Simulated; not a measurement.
# TbO2, r2SCAN: a self-consistent calculation at fixed positions

Program: an electronic-structure code (development build), plane waves with its own PAW datasets. The system is an isolated atom, molecule or cluster in a periodic box.

## Input

Lengths are in Å, energies in eV and positions fractional. Keys for the starting density, mixing and convergence are left out.

```yaml
crystal:
  lattice:
    - [12.134042, 0.0, 0.0]
    - [0.0, 12.134042, 0.0]
    - [0.0, 0.0, 12.134042]
  atoms:
    - { symbol: Tb, position: [0.5, 0.5, 0.5], spin: 6 }
    - { symbol: O, position: [0.660633906, 0.5, 0.611436643] }
    - { symbol: O, position: [0.339366094, 0.5, 0.611436643] }
kpoints:
  mp_grid: { grid: [1, 1, 1], shift: [0.0, 0.0, 0.0] }
magnetization:
  spin_polarized: true
scf:
  occupations: { method: fermi_dirac }
hamiltonian:
  pseudopotentials: { kind: paw }
  xc: r2scan
basis:
  ecutwfc: 500
```

## Result

- Free energy: -11088.1317 eV per cell, -3696.0439 eV per atom (its zero depends on the PAW datasets)
- Energy extrapolated to zero smearing: -11088.0769 eV per cell
- Valence electrons: 31
- k-points at the start of the run: 1 (the crystal's symmetry wasn't imposed)
- Spin: collinear
- Total spin moment of the cell: about 4.6 μB

Electrons near each atom are the smooth valence density's integral over a sphere (radii in Å: Tb 1.40, O 0.95). The spheres may overlap, only waves up to 11 Å⁻¹ are summed, and the values aren't ionic charges. The spin moments are the program's own, from other spheres that don't overlap.

| Atom | Electrons | Spin moment, μB |
|---|---|---|
| Tb 1 | 16.65 | 5.79 |
| O 2 | 5.34 | -0.74 |
| O 3 | 5.34 | -0.73 |

Long-wave Fourier components of the smooth valence density, as its integral over the cell times exp(-iG·r), in electrons:

| h k l | d, Å | Re | Im |
|---|---|---|---|
| 0 0 1 | 12.134 | -27.1 | 8.44 |
| 0 1 0 | 12.134 | -30.1 | 0.00 |
| 1 0 0 | 12.134 | -24.1 | 0.00 |
| 0 1 1 | 8.580 | 26.4 | -8.18 |
| 0 1 -1 | 8.580 | 26.4 | 8.18 |
| 1 0 1 | 8.580 | 21.8 | -4.41 |
| 1 0 -1 | 8.580 | 21.8 | 4.41 |
| 1 1 0 | 8.580 | 23.4 | 0.00 |
| 1 -1 0 | 8.580 | 23.4 | 0.00 |
| 1 1 1 | 7.006 | -21.2 | 4.27 |
| 1 1 -1 | 7.006 | -21.2 | -4.27 |
| 1 -1 1 | 7.006 | -21.2 | 4.27 |
| 1 -1 -1 | 7.006 | -21.2 | -4.27 |
| 0 0 2 | 6.067 | 17.9 | -12.0 |

This state isn't known to be the ground state.
